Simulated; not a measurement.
# CdBr2, PBE with spin-orbit coupling: a self-consistent calculation at fixed positions

Program: an electronic-structure code (development build), plane waves with its own PAW datasets. The cell is a known structure type with other elements put in, then strained and with its atoms displaced. It was generated, and needn't be a real material.

## Input

Lengths are in Å, energies in eV and positions fractional. Keys for the starting density, mixing and convergence are left out.

```yaml
crystal:
  lattice:
    - [4.022305, -0.120449, 0.138658]
    - [-2.115465, 3.550859, -0.059585]
    - [-1.836316, 1.240777, 5.876132]
  atoms:
    - { symbol: Cd, position: [0.036135, 0.057009, 0.998898] }
    - { symbol: Br, position: [0.20471, 0.733433, 0.79652] }
    - { symbol: Br, position: [0.726929, 0.312752, 0.223442] }
kpoints:
  mp_grid: { grid: [5, 5, 3], shift: [0.0, 0.5, 0.0] }
magnetization:
  noncollinear: true
  spin_orbit: true
scf:
  occupations: { method: fermi_dirac, width: 0.0298 }
hamiltonian:
  pseudopotentials: { kind: paw_fr }
  xc: pbe
basis:
  ecutwfc: 420
```

## Result

- Free energy: -13825.9433 eV per cell, -4608.6478 eV per atom (its zero depends on the PAW datasets)
- Energy extrapolated to zero smearing: -13825.9433 eV per cell
- Valence electrons: 34
- k-points at the start of the run: 38
- Spin: spinor wavefunctions, with every site's spin moment under 0.01 μB

Electrons near each atom are the smooth valence density's integral over a sphere (radii in Å: Cd 1.40, Br 1.40). The spheres may overlap, only waves up to 11 Å⁻¹ are summed, and the values aren't ionic charges.

| Atom | Electrons |
|---|---|
| Cd 1 | 18.84 |
| Br 2 | 6.24 |
| Br 3 | 6.18 |

Long-wave Fourier components of the smooth valence density, as its integral over the cell times exp(-iG·r), in electrons:

| h k l | d, Å | Re | Im |
|---|---|---|---|
| 0 0 1 | 5.931 | 20.2 | -0.06 |
| 1 -1 -1 | 3.462 | 14.2 | 1.67 |
| 0 1 0 | 3.415 | 11.8 | -4.82 |
| 1 -1 0 | 3.381 | 7.82 | -0.56 |
| 1 0 0 | 3.368 | 14.5 | -3.12 |
| 0 1 1 | 3.255 | 6.75 | -3.50 |
| 1 0 -1 | 3.102 | 7.76 | -4.80 |
| 0 0 2 | 2.966 | 8.48 | 0.81 |
| 1 0 1 | 2.782 | 17.2 | -2.05 |
| 0 1 -1 | 2.732 | 15.9 | -4.85 |
| 1 -1 -2 | 2.709 | 16.4 | 3.53 |
| 1 -1 1 | 2.596 | 10.3 | 1.14 |
| 0 1 2 | 2.501 | 10.2 | -3.74 |
| 1 0 -2 | 2.380 | 9.27 | -3.27 |

This state isn't known to be the ground state.
